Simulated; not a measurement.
# Fe2Rb2S4, r2SCAN: a self-consistent calculation at fixed positions

Program: an electronic-structure code (development build), plane waves with its own PAW datasets. The cell matches entry 1008339 of the Crystallography Open Database, at 0.981 times its volume per atom.

## Input

Lengths are in Å, energies in eV and positions fractional. Keys for the starting density, mixing and convergence are left out.

```yaml
crystal:
  lattice:
    - [3.58798493, 5.8243283, 0.0]
    - [3.58798493, -5.8243283, 0.0]
    - [2.02086558, 0.0, -5.00182883]
  atoms:
    - { symbol: Fe, position: [0.9976, 0.0024, 0.75] }
    - { symbol: Fe, position: [0.0024, 0.9976, 0.25] }
    - { symbol: Rb, position: [0.3553, 0.6447, 0.75] }
    - { symbol: Rb, position: [0.6447, 0.3553, 0.25] }
    - { symbol: S, position: [0.2966, 0.0844, 0.9019] }
    - { symbol: S, position: [0.9156, 0.7034, 0.5981] }
    - { symbol: S, position: [0.7034, 0.9156, 0.0981] }
    - { symbol: S, position: [0.0844, 0.2966, 0.4019] }
kpoints:
  mp_grid: { grid: [3, 3, 4], shift: [0.5, 0.5, 0.5] }
magnetization:
  spin_polarized: true
scf:
  occupations: { method: gaussian, width: 0.0177 }
hamiltonian:
  pseudopotentials: { kind: paw }
  xc: r2scan
basis:
  ecutwfc: 500
```

## Result

- Free energy: -19159.5141 eV per cell, -2394.9393 eV per atom (its zero depends on the PAW datasets)
- Energy extrapolated to zero smearing: -19159.5141 eV per cell
- Valence electrons: 74
- k-points at the start of the run: 18 (the crystal's symmetry wasn't imposed)
- Spin: collinear
- Total spin moment of the cell: about 0.0 μB

Electrons near each atom are the smooth valence density's integral over a sphere (radii in Å: Fe 1.40, Rb 1.40, S 1.32). The spheres may overlap, only waves up to 11 Å⁻¹ are summed, and the values aren't ionic charges. The spin moments are the program's own, from other spheres that don't overlap.

| Atom | Electrons | Spin moment, μB |
|---|---|---|
| Fe 1 | 15.88 | -3.23 |
| Fe 2 | 15.88 | 3.23 |
| Rb 3 | 7.46 | 0.00 |
| Rb 4 | 7.46 | 0.00 |
| S 5 | 5.43 | 0.00 |
| S 6 | 5.43 | 0.00 |
| S 7 | 5.43 | 0.00 |
| S 8 | 5.43 | 0.00 |

Long-wave Fourier components of the smooth valence density, as its integral over the cell times exp(-iG·r), in electrons:

| h k l | d, Å | Re | Im |
|---|---|---|---|
| 1 -1 0 | 5.824 | 29.8 | 0.00 |
| 0 1 0 | 5.777 | 25.6 | 0.00 |
| 1 0 0 | 5.777 | 25.6 | 0.00 |
| 0 1 1 | 4.592 | -3.39 | 0.00 |
| 1 0 1 | 4.592 | 3.39 | 0.00 |
| 1 -1 1 | 3.795 | -2.87 | 0.00 |
| 1 -1 -1 | 3.795 | 2.87 | 0.00 |
| 1 -2 0 | 3.354 | 30.6 | 0.00 |
| 2 -1 0 | 3.354 | 30.6 | 0.00 |
| 1 1 0 | 3.327 | 24.2 | 0.00 |
| 0 1 -1 | 3.289 | 14.4 | 0.00 |
| 1 0 -1 | 3.289 | -14.4 | 0.00 |
| 1 -2 -1 | 3.066 | 3.03 | 0.00 |
| 2 -1 1 | 3.066 | -3.03 | 0.00 |

This state isn't known to be the ground state.
